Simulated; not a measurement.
# Ba3Au3Tl2, r2SCAN: a self-consistent calculation at fixed positions

Program: an electronic-structure code (development build), plane waves with its own PAW datasets. The cell is a known structure type with other elements put in, at an estimated volume. It was generated, and needn't be a real material.

## Input

Lengths are in Å, energies in eV and positions fractional. Keys for the starting density, mixing and convergence are left out.

```yaml
crystal:
  lattice:
    - [3.184489, 5.515695, 0.0]
    - [-3.184489, 5.515695, 0.0]
    - [-3.184489, 1.838562, 7.146936]
  atoms:
    - { symbol: Ba, position: [0.5, 0.0, 0.5] }
    - { symbol: Ba, position: [0.0813, 0.8374, 0.2439] }
    - { symbol: Ba, position: [0.9187, 0.1626, 0.7561] }
    - { symbol: Au, position: [0.5, 0.5, 0.0] }
    - { symbol: Au, position: [0.0, 0.5, 0.0] }
    - { symbol: Au, position: [0.5, 0.0, 0.0] }
    - { symbol: Tl, position: [0.2471, 0.5058, 0.7413] }
    - { symbol: Tl, position: [0.7529, 0.4942, 0.2587] }
kpoints:
  mp_grid: { grid: [4, 4, 3], shift: [0.0, 0.5, 0.0] }
magnetization:
  spin_polarized: false
scf:
  occupations: { method: cold, width: 0.0231 }
  lower_state_search: "off"
hamiltonian:
  pseudopotentials: { kind: paw }
  xc: r2scan
basis:
  ecutwfc: 500
```

## Result

- Free energy: -80304.0700 eV per cell, -10038.0088 eV per atom (its zero depends on the PAW datasets)
- Energy extrapolated to zero smearing: -80304.0700 eV per cell
- Valence electrons: 113
- k-points at the start of the run: 16
- Spin: not polarised

Electrons near each atom are the smooth valence density's integral over a sphere (radii in Å: Ba 1.40, Au 1.40, Tl 1.40). The spheres may overlap, only waves up to 11 Å⁻¹ are summed, and the values aren't ionic charges.

| Atom | Electrons |
|---|---|
| Ba 1 | 7.31 |
| Ba 2 | 7.36 |
| Ba 3 | 7.36 |
| Au 4 | 17.93 |
| Au 5 | 17.93 |
| Au 6 | 17.92 |
| Tl 7 | 11.57 |
| Tl 8 | 11.57 |

Long-wave Fourier components of the smooth valence density, as its integral over the cell times exp(-iG·r), in electrons:

| h k l | d, Å | Re | Im |
|---|---|---|---|
| 0 0 1 | 7.147 | 43.5 | 0.00 |
| 1 1 0 | 5.342 | -10.8 | 0.00 |
| 0 1 1 | 5.342 | -10.8 | 0.00 |
| 1 0 0 | 5.342 | -10.8 | 0.00 |
| 1 1 1 | 4.905 | -23.3 | 0.00 |
| 0 1 0 | 4.905 | -23.3 | 0.00 |
| 1 0 -1 | 4.905 | -23.3 | 0.00 |
| 1 0 1 | 3.844 | 3.69 | 0.00 |
| 1 1 -1 | 3.844 | 3.69 | 0.00 |
| 0 1 2 | 3.844 | 3.69 | 0.00 |
| 0 0 2 | 3.574 | 19.5 | 0.00 |
| 0 1 -1 | 3.385 | -22.2 | 0.00 |
| 1 0 -2 | 3.385 | -22.2 | 0.00 |
| 1 1 2 | 3.385 | -22.2 | 0.00 |

This state isn't known to be the ground state.
